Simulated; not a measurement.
# Ta4O4Pr3As3, LDA: a self-consistent calculation at fixed positions

Program: an electronic-structure code (development build), plane waves with its own PAW datasets. The cell is a stack of two films. It was generated, and needn't be a real material.

## Input

Lengths are in Å, energies in eV and positions fractional. Keys for the starting density, mixing and convergence are left out.

```yaml
crystal:
  lattice:
    - [3.754909, 0.001619, -0.017256]
    - [-1.876052, 3.248637, -0.05219]
    - [-0.100279, -0.40811, 22.468558]
  atoms:
    - { symbol: Ta, position: [0.400205, 0.598953, 0.022029] }
    - { symbol: Ta, position: [0.729396, 0.295933, 0.108861] }
    - { symbol: Ta, position: [0.052658, 0.936013, 0.20286] }
    - { symbol: Ta, position: [0.393529, 0.608865, 0.293704] }
    - { symbol: O, position: [0.051023, 0.921179, 0.066174] }
    - { symbol: O, position: [0.385177, 0.603412, 0.157779] }
    - { symbol: O, position: [0.743684, 0.30696, 0.246405] }
    - { symbol: O, position: [0.041659, 0.915046, 0.33963] }
    - { symbol: Pr, position: [0.762581, 0.727673, 0.426085] }
    - { symbol: Pr, position: [0.451794, 0.055406, 0.63168] }
    - { symbol: Pr, position: [0.113572, 0.386289, 0.841318] }
    - { symbol: As, position: [0.121664, 0.381476, 0.531668] }
    - { symbol: As, position: [0.782483, 0.717831, 0.733661] }
    - { symbol: As, position: [0.432659, 0.084344, 0.943829] }
kpoints:
  mp_grid: { grid: [6, 6, 1], shift: [0.0, 0.5, 0.5] }
magnetization:
  spin_polarized: false
scf:
  occupations: { method: cold, width: 0.0634 }
  lower_state_search: "off"
hamiltonian:
  pseudopotentials: { kind: paw }
  xc: lda
basis:
  ecutwfc: 420
```

## Result

- Free energy: -75527.7931 eV per cell, -5394.8424 eV per atom (its zero depends on the PAW datasets)
- Energy extrapolated to zero smearing: -75527.7787 eV per cell
- Valence electrons: 160
- k-points at the start of the run: 18
- Spin: not polarised

Electrons near each atom are the smooth valence density's integral over a sphere (radii in Å: Ta 1.40, O 0.95, Pr 1.40, As 1.40). The spheres may overlap, only waves up to 11 Å⁻¹ are summed, and the values aren't ionic charges.

| Atom | Electrons |
|---|---|
| Ta 1 | 11.15 |
| Ta 2 | 11.22 |
| Ta 3 | 11.17 |
| Ta 4 | 11.02 |
| O 5 | 5.60 |
| O 6 | 5.59 |
| O 7 | 5.60 |
| O 8 | 5.60 |
| Pr 9 | 10.51 |
| Pr 10 | 10.41 |
| Pr 11 | 10.39 |
| As 12 | 13.94 |
| As 13 | 13.91 |
| As 14 | 14.19 |

Long-wave Fourier components of the smooth valence density, as its integral over the cell times exp(-iG·r), in electrons:

| h k l | d, Å | Re | Im |
|---|---|---|---|
| 0 0 1 | 22.456 | 13.3 | -15.6 |
| 0 0 2 | 11.228 | -1.65 | -11.0 |
| 0 0 3 | 7.485 | 1.51 | 3.14 |
| 0 0 4 | 5.614 | 10.3 | -1.79 |
| 0 0 5 | 4.491 | -6.43 | 5.96 |
| 0 0 6 | 3.743 | -5.54 | -2.58 |
| 1 0 0 | 3.252 | -0.94 | -5.94 |
| 1 -1 0 | 3.250 | 8.89 | 0.89 |
| 0 1 0 | 3.248 | -4.54 | 5.51 |
| 0 1 -1 | 3.231 | 1.51 | -5.88 |
| 1 0 -1 | 3.230 | -12.0 | -2.16 |
| 1 -1 1 | 3.221 | -7.67 | -11.7 |
| 1 -1 -1 | 3.212 | -10.0 | -5.82 |
| 0 0 7 | 3.208 | 2.17 | 3.74 |

This state isn't known to be the ground state.
